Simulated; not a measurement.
# Co2NdB2, PBE: a self-consistent calculation at fixed positions

Program: an electronic-structure code (development build), plane waves with its own PAW datasets. The cell is a slab in vacuum. It was generated, and needn't be a real material.

## Input

Lengths are in Å, energies in eV and positions fractional. Keys for the starting density, mixing and convergence are left out.

```yaml
crystal:
  lattice:
    - [3.58009, 0.0, 0.0]
    - [1.775972, -5.206804, 0.0]
    - [0.0, 0.0, 13.821465]
  atoms:
    - { symbol: Co, position: [0.78642, 0.449295, 0.057914] }
    - { symbol: Co, position: [0.418418, 0.285297, 0.180794] }
    - { symbol: Nd, position: [0.061154, 0.929768, 0.128503] }
    - { symbol: B, position: [0.41181, 0.234709, 0.035599] }
    - { symbol: B, position: [0.76997, 0.604265, 0.21138] }
kpoints:
  mp_grid: { grid: [5, 4, 1], shift: [0.0, 0.5, 0.0] }
magnetization:
  spin_polarized: false
scf:
  occupations: { method: fermi_dirac }
  lower_state_search: "off"
hamiltonian:
  pseudopotentials: { kind: paw }
  xc: pbe
basis:
  ecutwfc: 420
```

## Result

- Free energy: -17888.3297 eV per cell, -3577.6659 eV per atom (its zero depends on the PAW datasets)
- Energy extrapolated to zero smearing: -17888.0204 eV per cell
- Valence electrons: 54
- k-points at the start of the run: 10
- Spin: not polarised

Electrons near each atom are the smooth valence density's integral over a sphere (radii in Å: Co 1.39, Nd 1.40, B 1.15). The spheres may overlap, only waves up to 11 Å⁻¹ are summed, and the values aren't ionic charges.

| Atom | Electrons |
|---|---|
| Co 1 | 16.60 |
| Co 2 | 16.65 |
| Nd 3 | 11.65 |
| B 4 | 2.61 |
| B 5 | 2.31 |

Long-wave Fourier components of the smooth valence density, as the integral over the cell of the density times exp(-iG·r), in electrons:

| h k l | d, Å | Re | Im |
|---|---|---|---|
| 0 0 1 | 13.822 | 35.4 | -34.2 |
| 0 0 2 | 6.911 | 1.15 | -36.9 |
| 0 1 0 | 5.207 | -9.90 | -16.1 |
| 0 1 1 | 4.872 | -19.5 | -6.39 |
| 0 1 -1 | 4.872 | 2.42 | -12.7 |
| 0 0 3 | 4.607 | -14.7 | -15.5 |
| 0 1 2 | 4.159 | -17.1 | 6.44 |
| 0 1 -2 | 4.159 | 3.30 | -1.43 |
| 0 0 4 | 3.455 | -6.89 | 0.63 |
| 0 1 3 | 3.450 | -7.29 | 11.2 |
| 0 1 -3 | 3.450 | -7.23 | 1.34 |
| 1 0 0 | 3.388 | -2.87 | 4.41 |
| 1 1 0 | 3.383 | 2.72 | 0.11 |
| 1 0 1 | 3.291 | -0.57 | 11.5 |

This state isn't known to be the ground state. Spin polarisation was switched off, and a magnetic state may lie much lower.
